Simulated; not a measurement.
# AsCu2, a composed functional: a self-consistent calculation at fixed positions

Program: an electronic-structure code (development build), plane waves with its own PAW datasets. The cell is a known structure type with other elements put in, then strained and with its atoms displaced. It was generated, and needn't be a real material.

## Input

Lengths are in Å, energies in eV and positions fractional. Keys for the starting density, mixing and convergence are left out.

```yaml
crystal:
  lattice:
    - [1.576789, 2.716416, -0.007248]
    - [-1.568862, 2.711839, 0.008836]
    - [-0.026054, 0.001486, 5.105771]
  atoms:
    - { symbol: As, position: [0.065986, 0.931027, 0.024709], spin: 0.0 }
    - { symbol: Cu, position: [0.292959, 0.386061, 0.277828], spin: 1.0 }
    - { symbol: Cu, position: [0.388121, 0.284456, 0.737588], spin: -1.0 }
kpoints:
  mp_grid: { grid: [4, 4, 2], shift: [0, 0, 0] }
magnetization:
  spin_polarized: true
scf:
  occupations: { method: fermi_dirac, width: 0.0441 }
hamiltonian:
  pseudopotentials: { kind: paw }
  xc: { preset: r2scan0, exx: 0.178 }
basis:
  ecutwfc: 500
```

## Result

The hybrid ran on the mesh above. Its free energy and density were then corrected to a 7×7×4 mesh, by adding the change that an r2SCAN run showed between the two meshes.

- Free energy: -18120.5414 eV per cell, -6040.1805 eV per atom (its zero depends on the PAW datasets)
- Valence electrons: 53
- k-points at the start of the run: 20
- Spin: collinear
- Total spin moment of the cell: about -0.1 μB

Electrons near each atom are the smooth valence density's integral over a sphere (radii in Å: As 1.40, Cu 1.40). The spheres may overlap, only waves up to 11 Å⁻¹ are summed, and the values aren't ionic charges. The spin moments are the program's own, from other spheres that don't overlap.

| Atom | Electrons | Spin moment, μB |
|---|---|---|
| As 1 | 14.90 | 0.00 |
| Cu 2 | 19.25 | -0.01 |
| Cu 3 | 18.79 | -0.01 |

Long-wave Fourier components of the smooth valence density, as its integral over the cell times exp(-iG·r), in electrons:

| h k l | d, Å | Re | Im |
|---|---|---|---|
| 0 0 1 | 5.106 | 8.37 | -1.77 |
| 1 0 0 | 2.725 | -5.69 | -26.2 |
| 0 1 0 | 2.718 | -4.99 | -18.7 |
| 1 1 0 | 2.714 | -3.07 | 25.0 |
| 0 0 2 | 2.553 | -17.5 | -0.23 |
| 1 0 -1 | 2.413 | 13.6 | 7.10 |
| 0 1 1 | 2.409 | 14.4 | 11.6 |
| 1 1 1 | 2.397 | 9.91 | -4.56 |
| 1 1 -1 | 2.396 | 9.66 | -0.84 |
| 1 0 1 | 2.396 | 4.50 | -8.29 |
| 0 1 -1 | 2.390 | 4.63 | 0.22 |
| 1 0 -2 | 1.871 | 15.0 | 15.8 |
| 0 1 2 | 1.869 | 17.4 | 15.5 |
| 1 1 2 | 1.860 | 13.8 | -21.3 |

This state isn't known to be the ground state.
